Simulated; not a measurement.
# H8Pt2Na4, r2SCAN: a self-consistent calculation at fixed positions

Program: an electronic-structure code (development build), plane waves with its own PAW datasets. The cell is strained, with displaced atoms. It was generated, and needn't be a real material.

## Input

Lengths are in Å, energies in eV and positions fractional. Keys for the starting density, mixing and convergence are left out.

```yaml
crystal:
  lattice:
    - [0.060389, 5.070861, 6.543653]
    - [2.576574, -2.624065, 3.363919]
    - [2.708046, 2.719996, -3.391464]
  atoms:
    - { symbol: H, position: [0.11396, 0.108095, 0.320219] }
    - { symbol: H, position: [0.605231, 0.588638, 0.823431] }
    - { symbol: H, position: [0.104571, 0.679412, 0.890462] }
    - { symbol: H, position: [0.604029, 0.189098, 0.407945] }
    - { symbol: H, position: [0.39029, 0.391976, 0.190396] }
    - { symbol: H, position: [0.88752, 0.915454, 0.681262] }
    - { symbol: H, position: [0.392566, 0.82192, 0.600206] }
    - { symbol: H, position: [0.894451, 0.29926, 0.09374] }
    - { symbol: Pt, position: [0.001521, 0.014516, 0.008892] }
    - { symbol: Pt, position: [0.498434, 0.503761, 0.503311] }
    - { symbol: Na, position: [0.369593, 0.870875, 0.131253] }
    - { symbol: Na, position: [0.873405, 0.368513, 0.612741] }
    - { symbol: Na, position: [0.123536, 0.64909, 0.378473] }
    - { symbol: Na, position: [0.626547, 0.124042, 0.864521] }
kpoints:
  mp_grid: { grid: [3, 4, 4], shift: [0.5, 0.0, 0.0] }
magnetization:
  spin_polarized: false
scf:
  occupations: { method: gaussian, width: 0.0169 }
  lower_state_search: "off"
hamiltonian:
  pseudopotentials: { kind: paw }
  xc: r2scan
basis:
  ecutwfc: 500
```

## Result

- Free energy: -31160.9904 eV per cell, -2225.7850 eV per atom (its zero depends on the PAW datasets)
- Energy extrapolated to zero smearing: -31160.9904 eV per cell
- Valence electrons: 80
- k-points at the start of the run: 26
- Spin: not polarised

Electrons near each atom are the smooth valence density's integral over a sphere (radii in Å: H 0.66, Pt 1.40, Na 1.40). The spheres may overlap, only waves up to 11 Å⁻¹ are summed, and the values aren't ionic charges.

| Atom | Electrons |
|---|---|
| H 1 | 0.74 |
| H 2 | 0.73 |
| H 3 | 0.75 |
| H 4 | 0.79 |
| H 5 | 0.75 |
| H 6 | 0.71 |
| H 7 | 0.79 |
| H 8 | 0.90 |
| Pt 9 | 17.66 |
| Pt 10 | 17.65 |
| Na 11 | 8.27 |
| Na 12 | 8.26 |
| Na 13 | 8.26 |
| Na 14 | 8.26 |

Long-wave Fourier components of the smooth valence density, as the integral over the cell of the density times exp(-iG·r), in electrons:

| h k l | d, Å | Re | Im |
|---|---|---|---|
| 1 0 0 | 8.035 | 0.21 | -0.41 |
| 0 0 1 | 4.537 | -1.17 | -0.60 |
| 0 1 0 | 4.396 | 0.99 | -0.50 |
| 0 1 -1 | 4.179 | 27.4 | -0.44 |
| 1 0 -1 | 4.154 | 29.7 | 1.10 |
| 1 1 -1 | 4.137 | 0.47 | 0.05 |
| 1 1 0 | 4.116 | 31.0 | -1.59 |
| 2 0 0 | 4.018 | 27.8 | 0.00 |
| 1 0 1 | 3.775 | -2.56 | -1.81 |
| 1 -1 0 | 3.641 | -2.85 | 0.69 |
| 1 -1 1 | 3.389 | -0.07 | 0.85 |
| 2 1 -1 | 3.323 | 2.29 | 0.19 |
| 2 1 0 | 3.206 | 0.28 | -1.81 |
| 2 0 -1 | 3.189 | -1.36 | -0.26 |

This state isn't known to be the ground state.
